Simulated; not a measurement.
# Rb2Na2S2, a composed functional: a self-consistent calculation at fixed positions

Program: an electronic-structure code (development build), plane waves with its own PAW datasets. The cell is a slab in vacuum. It was generated, and needn't be a real material.

## Input

Lengths are in Å, energies in eV and positions fractional. Keys for the starting density, mixing and convergence are left out.

```yaml
crystal:
  lattice:
    - [4.768812, 0.0, 0.0]
    - [0.171658, -9.043951, 0.0]
    - [0.0, 0.0, 20.23885402]
  atoms:
    - { symbol: Rb, position: [0.992625, 0.85252, 0.54445782] }
    - { symbol: Rb, position: [0.499594, 0.502663, 0.50619917] }
    - { symbol: Na, position: [0.035783, 0.255827, 0.58001575] }
    - { symbol: Na, position: [0.489358, 0.068339, 0.48012205] }
    - { symbol: S, position: [0.005373, 0.278537, 0.44513364] }
    - { symbol: S, position: [0.495543, 0.792135, 0.41998425] }
kpoints:
  mp_grid: { grid: [4, 2, 1], shift: [0.5, 0.0, 0.0] }
magnetization:
  spin_polarized: false
scf:
  occupations: { method: fermi_dirac, width: 0.0192 }
  lower_state_search: "off"
hamiltonian:
  pseudopotentials: { kind: paw }
  xc: { exchange: { rpw86: 0.3, slater: 0.7 }, correlation: lyp }
efield:
  axis: 3
  dipole_correction: true
basis:
  ecutwfc: 420
```

## Result

- Free energy: -11043.8918 eV per cell, -1840.6486 eV per atom (its zero depends on the PAW datasets)
- Energy extrapolated to zero smearing: -11043.8855 eV per cell
- Valence electrons: 48
- k-points at the start of the run: 4
- Spin: not polarised

Electrons near each atom are the smooth valence density's integral over a sphere (radii in Å: Rb 1.40, Na 1.40, S 1.32). The spheres may overlap, only waves up to 11 Å⁻¹ are summed, and the values aren't ionic charges.

| Atom | Electrons |
|---|---|
| Rb 1 | 7.43 |
| Rb 2 | 7.45 |
| Na 3 | 8.28 |
| Na 4 | 8.26 |
| S 5 | 5.00 |
| S 6 | 4.97 |

Long-wave Fourier components of the smooth valence density, as its integral over the cell times exp(-iG·r), in electrons:

| h k l | d, Å | Re | Im |
|---|---|---|---|
| 0 0 1 | 20.239 | -44.6 | 0.81 |
| 0 0 2 | 10.119 | 35.5 | -1.38 |
| 0 1 0 | 9.044 | 4.72 | -5.68 |
| 0 1 1 | 8.257 | -1.70 | 4.74 |
| 0 1 -1 | 8.257 | -7.05 | 5.68 |
| 0 0 3 | 6.746 | -23.6 | 1.63 |
| 0 1 2 | 6.743 | -0.54 | -3.03 |
| 0 1 -2 | 6.743 | 7.46 | -4.80 |
| 0 1 3 | 5.407 | 1.00 | 0.81 |
| 0 1 -3 | 5.407 | -5.55 | 3.27 |
| 0 0 4 | 5.060 | 12.1 | -1.41 |
| 1 0 0 | 4.768 | -0.25 | -2.22 |
| 1 0 1 | 4.641 | 1.61 | 8.54 |
| 1 0 -1 | 4.641 | 0.49 | -4.56 |

This state isn't known to be the ground state.
